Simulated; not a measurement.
# W2CoB2, r2SCAN: a self-consistent calculation at fixed positions

Program: an electronic-structure code (development build), plane waves with its own PAW datasets. The cell is a crystal's, with a point defect. It was generated, and needn't be a real material.

## Input

Lengths are in Å, energies in eV and positions fractional. Keys for the starting density, mixing and convergence are left out.

```yaml
crystal:
  lattice:
    - [-0.004535, 0.057352, 3.267598]
    - [3.564881, -2.20856, 1.587554]
    - [3.67038, 2.365072, -1.597654]
  atoms:
    - { symbol: W, position: [0.989783, 0.002696, 0.990125] }
    - { symbol: Co, position: [0.49008, 0.704478, 0.706737] }
    - { symbol: W, position: [0.489195, 0.310399, 0.287385] }
    - { symbol: B, position: [0.811305, 0.696803, 0.306639] }
    - { symbol: B, position: [0.211421, 0.298524, 0.708123] }
kpoints:
  mp_grid: { grid: [7, 5, 5], shift: [0.5, 0.0, 0.5] }
magnetization:
  spin_polarized: false
scf:
  occupations: { method: fermi_dirac }
  lower_state_search: "off"
hamiltonian:
  pseudopotentials: { kind: paw }
  xc: r2scan
basis:
  ecutwfc: 500
```

## Result

- Free energy: -26238.5255 eV per cell, -5247.7051 eV per atom (its zero depends on the PAW datasets)
- Energy extrapolated to zero smearing: -26238.4698 eV per cell
- Valence electrons: 51
- k-points at the start of the run: 88
- Spin: not polarised

Electrons near each atom are the smooth valence density's integral over a sphere (radii in Å: W 1.40, Co 1.39, B 1.15). The spheres may overlap, only waves up to 11 Å⁻¹ are summed, and the values aren't ionic charges.

| Atom | Electrons |
|---|---|
| W 1 | 13.18 |
| Co 2 | 16.90 |
| W 3 | 12.64 |
| B 4 | 3.22 |
| B 5 | 3.27 |

Long-wave Fourier components of the smooth valence density, as its integral over the cell times exp(-iG·r), in electrons:

| h k l | d, Å | Re | Im |
|---|---|---|---|
| 0 0 1 | 3.976 | 2.37 | 5.08 |
| 0 1 0 | 3.822 | 0.74 | 4.70 |
| 0 1 1 | 3.615 | -6.49 | -1.87 |
| 1 0 -1 | 2.981 | 9.41 | 5.45 |
| 1 1 0 | 2.972 | 11.1 | -4.38 |
| 1 0 0 | 2.714 | -11.1 | -0.83 |
| 1 1 -1 | 2.624 | -10.9 | -0.52 |
| 0 1 -1 | 2.313 | 19.4 | -1.07 |
| 1 1 1 | 2.194 | 17.4 | 4.04 |
| 0 1 2 | 2.176 | 15.2 | -3.46 |
| 1 0 -2 | 2.152 | 17.7 | -2.65 |
| 1 -1 -1 | 2.147 | 17.2 | -1.95 |
| 0 2 1 | 2.100 | 14.9 | -4.28 |
| 1 2 0 | 2.096 | 15.9 | 3.32 |

This state isn't known to be the ground state.
